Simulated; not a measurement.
# Ni2Mn2O8, PBE +U: a self-consistent calculation at fixed positions

Program: an electronic-structure code (development build), plane waves with its own PAW datasets. The cell is a known structure type with other elements put in, at an estimated volume. It was generated, and needn't be a real material.

## Input

Lengths are in Å, energies in eV and positions fractional. Keys for the starting density, mixing and convergence are left out.

```yaml
crystal:
  lattice:
    - [0.0, 3.67826918, 0.0]
    - [5.95008401, -1.83913459, 0.0]
    - [1.93188126, 0.0, -6.09007224]
  atoms:
    - { symbol: Ni, position: [0.1947, 0.3894, 0.1998] }
    - { symbol: Ni, position: [0.8053, 0.6106, 0.8002] }
    - { symbol: Mn, position: [0.1026, 0.2052, 0.7678] }
    - { symbol: Mn, position: [0.8974, 0.7948, 0.2322] }
    - { symbol: O, position: [0.263, 0.526, 0.857] }
    - { symbol: O, position: [0.737, 0.474, 0.143] }
    - { symbol: O, position: [0.36, 0.72, 0.202] }
    - { symbol: O, position: [0.64, 0.28, 0.798] }
    - { symbol: O, position: [0.059, 0.118, 0.133] }
    - { symbol: O, position: [0.941, 0.882, 0.867] }
    - { symbol: O, position: [0.137, 0.274, 0.488] }
    - { symbol: O, position: [0.863, 0.726, 0.512] }
kpoints:
  mp_grid: { grid: [5, 3, 3], shift: [0.0, 0.0, 0.0] }
magnetization:
  spin_polarized: true
scf:
  occupations: { method: tetrahedron }
hamiltonian:
  pseudopotentials: { kind: paw }
  xc: pbe
  hubbard:
    projectors: all-electron-ortho-atomic
    sites: [{ species: Ni, l: d, u_eff: 3.64 }]
basis:
  ecutwfc: 420
```

## Result

- Free energy: -24004.9519 eV per cell, -2000.4127 eV per atom (its zero depends on the PAW datasets)
- Valence electrons: 114
- k-points at the start of the run: 23
- Spin: collinear
- Total spin moment of the cell: about 6.0 μB

Electrons near each atom are the smooth valence density's integral over a sphere (radii in Å: Ni 1.38, Mn 1.40, O 0.95). The spheres may overlap, only waves up to 11 Å⁻¹ are summed, and the values aren't ionic charges. The spin moments are the program's own, from other spheres that don't overlap.

| Atom | Electrons | Spin moment, μB |
|---|---|---|
| Ni 1 | 18.88 | 1.00 |
| Ni 2 | 18.88 | 1.00 |
| Mn 3 | 15.71 | 1.74 |
| Mn 4 | 15.71 | 1.74 |
| O 5 | 5.61 | -0.11 |
| O 6 | 5.61 | -0.11 |
| O 7 | 5.62 | -0.11 |
| O 8 | 5.62 | -0.11 |
| O 9 | 5.64 | 0.00 |
| O 10 | 5.64 | 0.00 |
| O 11 | 5.67 | 0.02 |
| O 12 | 5.67 | 0.02 |

Long-wave Fourier components of the smooth valence density, as its integral over the cell times exp(-iG·r), in electrons:

| h k l | d, Å | Re | Im |
|---|---|---|---|
| 0 0 1 | 6.090 | 19.8 | 0.00 |
| 0 1 0 | 5.672 | -24.1 | 0.00 |
| 0 1 1 | 4.966 | 0.36 | 0.00 |
| 0 1 -1 | 3.638 | -12.5 | 0.00 |
| 1 0 0 | 3.499 | 35.6 | 0.00 |
| 1 -1 0 | 3.499 | 35.6 | 0.00 |
| 1 0 1 | 3.164 | -12.2 | 0.00 |
| 1 -1 -1 | 3.164 | -12.2 | 0.00 |
| 0 1 2 | 3.102 | 5.54 | 0.00 |
| 0 0 2 | 3.045 | -43.1 | 0.00 |
| 0 2 1 | 2.932 | 39.3 | 0.00 |
| 1 0 -1 | 2.918 | 16.3 | 0.00 |
| 1 -1 1 | 2.918 | 16.3 | 0.00 |
| 0 2 0 | 2.836 | -19.2 | 0.00 |

This state isn't known to be the ground state.
